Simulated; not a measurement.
# Sn2Zr6, PBE: a self-consistent calculation at fixed positions

Program: an electronic-structure code (development build), plane waves with its own PAW datasets. The cell is strained, with displaced atoms. It was generated, and needn't be a real material.

## Input

Lengths are in Å, energies in eV and positions fractional. Keys for the starting density, mixing and convergence are left out.

```yaml
crystal:
  lattice:
    - [5.51264, 0.132976, -0.048699]
    - [0.132976, 5.682822, -0.127909]
    - [-0.048699, -0.127909, 5.421054]
  atoms:
    - { symbol: Sn, position: [0.001836, 0.00385, 0.996059] }
    - { symbol: Sn, position: [0.49496, 0.483565, 0.518967] }
    - { symbol: Zr, position: [0.250207, 0.997963, 0.507375] }
    - { symbol: Zr, position: [0.487598, 0.73818, 0.980079] }
    - { symbol: Zr, position: [0.739842, 0.007634, 0.502636] }
    - { symbol: Zr, position: [0.500614, 0.256882, 0.004375] }
    - { symbol: Zr, position: [0.011874, 0.504428, 0.746399] }
    - { symbol: Zr, position: [0.973636, 0.481904, 0.23748] }
kpoints:
  mp_grid: { grid: [3, 3, 4], shift: [0.0, 0.5, 0.0] }
magnetization:
  spin_polarized: false
scf:
  occupations: { method: fermi_dirac }
  lower_state_search: "off"
hamiltonian:
  pseudopotentials: { kind: paw }
  xc: pbe
basis:
  ecutwfc: 420
```

## Result

- Free energy: -37153.6838 eV per cell, -4644.2105 eV per atom (its zero depends on the PAW datasets)
- Energy extrapolated to zero smearing: -37153.5163 eV per cell
- Valence electrons: 100
- k-points at the start of the run: 19
- Spin: not polarised

Electrons near each atom are the smooth valence density's integral over a sphere (radii in Å: Sn 1.40, Zr 1.40). The spheres may overlap, only waves up to 11 Å⁻¹ are summed, and the values aren't ionic charges.

| Atom | Electrons |
|---|---|
| Sn 1 | 12.51 |
| Sn 2 | 12.55 |
| Zr 3 | 10.20 |
| Zr 4 | 10.19 |
| Zr 5 | 10.20 |
| Zr 6 | 10.20 |
| Zr 7 | 10.25 |
| Zr 8 | 10.22 |

Long-wave Fourier components of the smooth valence density, as its integral over the cell times exp(-iG·r), in electrons:

| h k l | d, Å | Re | Im |
|---|---|---|---|
| 0 1 0 | 5.673 | -1.03 | -2.71 |
| 1 0 0 | 5.508 | -0.74 | -0.37 |
| 0 0 1 | 5.416 | 0.55 | 3.25 |
| 1 1 0 | 4.048 | 6.20 | -0.29 |
| 0 1 -1 | 4.010 | 5.12 | 1.52 |
| 1 0 -1 | 3.893 | 3.12 | 1.34 |
| 1 -1 0 | 3.862 | 3.66 | -0.67 |
| 0 1 1 | 3.832 | 0.81 | 0.32 |
| 1 0 1 | 3.831 | 7.52 | -1.83 |
| 1 1 -1 | 3.314 | 2.58 | -2.68 |
| 1 1 1 | 3.175 | -0.31 | -0.40 |
| 1 -1 1 | 3.174 | -0.58 | 1.86 |
| 1 -1 -1 | 3.116 | 2.04 | -0.51 |
| 0 2 0 | 2.837 | 26.6 | 1.43 |

This state isn't known to be the ground state.
